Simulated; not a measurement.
# Ni2Ti, PBE: a self-consistent calculation at fixed positions

Program: an electronic-structure code (development build), plane waves with its own PAW datasets. The cell is a known structure type with other elements put in, then strained and with its atoms displaced. It was generated, and needn't be a real material.

## Input

Lengths are in Å, energies in eV and positions fractional. Keys for the starting density, mixing and convergence are left out.

```yaml
crystal:
  lattice:
    - [0.002542, 3.058611, 0.077904]
    - [3.134656, 0.002542, -0.011259]
    - [1.582708, 1.432949, -3.715693]
  atoms:
    - { symbol: Ni, position: [0.336809, 0.322388, 0.347133] }
    - { symbol: Ni, position: [0.660129, 0.668802, 0.665304] }
    - { symbol: Ti, position: [0.995429, 0.006088, 0.997957] }
kpoints:
  mp_grid: { grid: [6, 6, 5], shift: [0.5, 0.5, 0.5] }
magnetization:
  spin_polarized: false
scf:
  occupations: { method: fermi_dirac }
  lower_state_search: "off"
hamiltonian:
  pseudopotentials: { kind: paw }
  xc: pbe
basis:
  ecutwfc: 420
```

## Result

- Free energy: -14180.2027 eV per cell, -4726.7342 eV per atom (its zero depends on the PAW datasets)
- Energy extrapolated to zero smearing: -14180.1603 eV per cell
- Valence electrons: 48
- k-points at the start of the run: 90
- Spin: not polarised

Electrons near each atom are the smooth valence density's integral over a sphere (radii in Å: Ni 1.38, Ti 1.40). The spheres may overlap, only waves up to 11 Å⁻¹ are summed, and the values aren't ionic charges.

| Atom | Electrons |
|---|---|
| Ni 1 | 18.00 |
| Ni 2 | 18.03 |
| Ti 3 | 11.29 |

Long-wave Fourier components of the smooth valence density, as its integral over the cell times exp(-iG·r), in electrons:

| h k l | d, Å | Re | Im |
|---|---|---|---|
| 0 0 1 | 3.745 | -7.58 | 0.74 |
| 0 1 1 | 2.899 | -6.17 | -0.03 |
| 0 1 0 | 2.884 | -5.35 | -0.62 |
| 1 0 0 | 2.882 | -7.04 | 0.07 |
| 1 0 1 | 2.780 | -4.45 | 0.62 |
| 1 1 1 | 2.190 | 27.8 | -0.02 |
| 1 -1 0 | 2.186 | 27.7 | -0.05 |
| 1 0 -1 | 1.984 | 25.4 | 1.09 |
| 0 1 2 | 1.960 | 25.1 | -1.09 |
| 0 1 -1 | 1.946 | 24.9 | 1.12 |
| 1 -1 -1 | 1.923 | -5.09 | 0.04 |
| 1 1 0 | 1.917 | -5.67 | -0.43 |
| 1 0 2 | 1.886 | 24.0 | -1.11 |
| 0 0 2 | 1.873 | -3.83 | 0.76 |

This state isn't known to be the ground state.
